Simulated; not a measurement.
# Pt4Gd4, PBE: a self-consistent calculation at fixed positions

Program: an electronic-structure code (development build), plane waves with its own PAW datasets. The cell matches entry 2310168 of the Crystallography Open Database, at 0.971 times its volume per atom.

## Input

Lengths are in Å, energies in eV and positions fractional. Keys for the starting density, mixing and convergence are left out.

```yaml
crystal:
  lattice:
    - [7.09374615, 0.0, 0.0]
    - [0.0, 4.41428257, 0.0]
    - [0.0, 0.0, 5.5193385]
  atoms:
    - { symbol: Pt, position: [0.04, 0.25, 0.653] }
    - { symbol: Pt, position: [0.46, 0.75, 0.153] }
    - { symbol: Pt, position: [0.54, 0.25, 0.847] }
    - { symbol: Pt, position: [0.96, 0.75, 0.347] }
    - { symbol: Gd, position: [0.185, 0.25, 0.144], spin: 1.0 }
    - { symbol: Gd, position: [0.315, 0.75, 0.644], spin: -1.0 }
    - { symbol: Gd, position: [0.685, 0.25, 0.356], spin: 1.0 }
    - { symbol: Gd, position: [0.815, 0.75, 0.856], spin: -1.0 }
kpoints:
  mp_grid: { grid: [3, 4, 3], shift: [0.5, 0.5, 0.5] }
magnetization:
  spin_polarized: true
scf:
  occupations: { method: fermi_dirac, width: 0.0214 }
  lower_state_search: "off"
hamiltonian:
  pseudopotentials: { kind: paw }
  xc: pbe
basis:
  ecutwfc: 420
```

## Result

- Free energy: -87430.4247 eV per cell, -10928.8031 eV per atom (its zero depends on the PAW datasets)
- Valence electrons: 144
- Spin: collinear
- Total spin moment of the cell: about -28.7 μB

Electrons near each atom are the smooth valence density's integral over a sphere (radii in Å: Pt 1.40, Gd 1.40). The spheres may overlap, only waves up to 11 Å⁻¹ are summed, and the values aren't ionic charges. The spin moments are the program's own, from other spheres that don't overlap.

| Atom | Electrons | Spin moment, μB |
|---|---|---|
| Pt 1 | 17.12 | 0.00 |
| Pt 2 | 17.12 | 0.00 |
| Pt 3 | 17.12 | 0.00 |
| Pt 4 | 17.12 | 0.00 |
| Gd 5 | 15.83 | -6.97 |
| Gd 6 | 15.83 | -6.97 |
| Gd 7 | 15.83 | -6.97 |
| Gd 8 | 15.83 | -6.97 |

Long-wave Fourier components of the smooth valence density, as its integral over the cell times exp(-iG·r), in electrons:

| h k l | d, Å | Re | Im |
|---|---|---|---|
| 1 0 1 | 4.356 | -18.0 | 0.00 |
| 1 0 -1 | 4.356 | -18.0 | 0.00 |
| 2 0 0 | 3.547 | 11.3 | 0.00 |
| 0 1 1 | 3.447 | 3.65 | 0.00 |
| 0 1 -1 | 3.447 | -3.65 | 0.00 |
| 1 1 1 | 3.101 | -17.9 | 0.00 |
| 1 1 -1 | 3.101 | -17.9 | 0.00 |
| 1 -1 1 | 3.101 | 17.9 | 0.00 |
| 1 -1 -1 | 3.101 | 17.9 | 0.00 |
| 2 0 1 | 2.984 | -6.58 | 0.00 |
| 2 0 -1 | 2.984 | 6.58 | 0.00 |
| 2 1 0 | 2.765 | -47.5 | 0.00 |
| 2 -1 0 | 2.765 | 47.5 | 0.00 |
| 0 0 2 | 2.760 | -23.2 | 0.00 |

This state isn't known to be the ground state.
